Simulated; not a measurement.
# Ru3Nb, PBE: a self-consistent calculation at fixed positions

Program: an electronic-structure code (development build), plane waves with its own PAW datasets. The cell is a known structure type with other elements put in, then strained and with its atoms displaced. It was generated, and needn't be a real material.

## Input

Lengths are in Å, energies in eV and positions fractional. Keys for the starting density, mixing and convergence are left out.

```yaml
crystal:
  lattice:
    - [0.024783, 3.817026, 0.066567]
    - [3.814291, 0.024783, 0.000632]
    - [1.918893, 1.853015, -3.842092]
  atoms:
    - { symbol: Ru, position: [0.471727, 0.451266, 0.020345] }
    - { symbol: Nb, position: [0.966041, 0.944121, 0.032506] }
    - { symbol: Ru, position: [0.725629, 0.229668, 0.50712] }
    - { symbol: Ru, position: [0.238703, 0.889423, 0.484917] }
kpoints:
  mp_grid: { grid: [5, 5, 5], shift: [0.5, 0.5, 0.0] }
magnetization:
  spin_polarized: false
scf:
  occupations: { method: fermi_dirac }
  lower_state_search: "off"
hamiltonian:
  pseudopotentials: { kind: paw }
  xc: pbe
basis:
  ecutwfc: 420
```

## Result

- Free energy: -22186.3085 eV per cell, -5546.5771 eV per atom (its zero depends on the PAW datasets)
- Energy extrapolated to zero smearing: -22186.2527 eV per cell
- Valence electrons: 61
- k-points at the start of the run: 63
- Spin: not polarised

Electrons near each atom are the smooth valence density's integral over a sphere (radii in Å: Ru 1.40, Nb 1.40). The spheres may overlap, only waves up to 11 Å⁻¹ are summed, and the values aren't ionic charges.

| Atom | Electrons |
|---|---|
| Ru 1 | 15.72 |
| Nb 2 | 11.82 |
| Ru 3 | 15.75 |
| Ru 4 | 16.02 |

Long-wave Fourier components of the smooth valence density, as its integral over the cell times exp(-iG·r), in electrons:

| h k l | d, Å | Re | Im |
|---|---|---|---|
| 0 0 1 | 3.874 | -3.25 | -3.83 |
| 1 0 0 | 3.471 | -3.88 | -0.34 |
| 0 1 1 | 3.422 | -11.4 | 2.34 |
| 0 1 0 | 3.422 | 6.69 | -4.38 |
| 1 0 1 | 3.376 | -3.56 | -0.56 |
| 1 1 1 | 2.715 | -1.29 | 8.89 |
| 1 -1 0 | 2.680 | 0.79 | -9.20 |
| 1 1 0 | 2.250 | 21.4 | 2.58 |
| 1 -1 -1 | 2.230 | 22.6 | 5.89 |
| 1 1 2 | 2.198 | 22.8 | -0.39 |
| 1 -1 1 | 2.179 | 20.3 | 2.45 |
| 1 0 -1 | 2.174 | -0.92 | -0.15 |
| 0 1 2 | 2.139 | 2.07 | -2.01 |
| 0 1 -1 | 2.139 | -8.72 | 2.17 |

This state isn't known to be the ground state.
